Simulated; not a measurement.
# Se4Al2Te, r2SCAN: a self-consistent calculation at fixed positions

Program: an electronic-structure code (development build), plane waves with its own PAW datasets. The cell is a known structure type with other elements put in, then strained and with its atoms displaced. It was generated, and needn't be a real material.

## Input

Lengths are in Å, energies in eV and positions fractional. Keys for the starting density, mixing and convergence are left out.

```yaml
crystal:
  lattice:
    - [-0.04614, 5.880321, 0.042182]
    - [5.756877, -0.04614, 0.009365]
    - [2.846666, 2.877896, -5.45279]
  atoms:
    - { symbol: Se, position: [0.389137, 0.396012, 0.718911] }
    - { symbol: Se, position: [0.593397, 0.078645, 0.257594] }
    - { symbol: Se, position: [0.915634, 0.89886, 0.712638] }
    - { symbol: Se, position: [0.103005, 0.583765, 0.260122] }
    - { symbol: Al, position: [0.791949, 0.253088, 0.480848] }
    - { symbol: Al, position: [0.475162, 0.485343, 0.019267] }
    - { symbol: Te, position: [0.006046, 0.014629, 0.99718] }
kpoints:
  mp_grid: { grid: [4, 4, 4], shift: [0.5, 0.0, 0.5] }
magnetization:
  spin_polarized: false
scf:
  occupations: { method: fermi_dirac }
  lower_state_search: "off"
hamiltonian:
  pseudopotentials: { kind: paw }
  xc: r2scan
basis:
  ecutwfc: 500
```

## Result

- Free energy: -29988.0655 eV per cell, -4284.0094 eV per atom (its zero depends on the PAW datasets)
- Energy extrapolated to zero smearing: -29988.0056 eV per cell
- Valence electrons: 86
- k-points at the start of the run: 32
- Spin: not polarised

Electrons near each atom are the smooth valence density's integral over a sphere (radii in Å: Se 1.40, Al 1.40, Te 1.40). The spheres may overlap, only waves up to 11 Å⁻¹ are summed, and the values aren't ionic charges.

| Atom | Electrons |
|---|---|
| Se 1 | 15.09 |
| Se 2 | 15.08 |
| Se 3 | 15.11 |
| Se 4 | 15.36 |
| Al 5 | 2.33 |
| Al 6 | 1.97 |
| Te 7 | 14.25 |

Long-wave Fourier components of the smooth valence density, as its integral over the cell times exp(-iG·r), in electrons:

| h k l | d, Å | Re | Im |
|---|---|---|---|
| 0 0 1 | 5.478 | 5.54 | -0.81 |
| 1 0 0 | 5.212 | 12.7 | -1.80 |
| 1 0 1 | 5.150 | 11.3 | 0.06 |
| 0 1 0 | 5.103 | 11.5 | -2.72 |
| 0 1 1 | 5.089 | 11.4 | 0.00 |
| 1 -1 0 | 4.146 | 11.7 | 2.97 |
| 1 1 1 | 4.081 | 9.70 | 11.2 |
| 1 -1 -1 | 3.318 | 4.52 | -45.4 |
| 1 -1 1 | 3.294 | 10.8 | 46.0 |
| 1 1 0 | 3.292 | 8.29 | 41.4 |
| 1 1 2 | 3.253 | 21.2 | -45.4 |
| 1 0 -1 | 3.122 | 7.31 | -2.11 |
| 0 1 -1 | 3.088 | 8.40 | -1.03 |
| 1 0 2 | 3.083 | 8.90 | 1.69 |

This state isn't known to be the ground state.
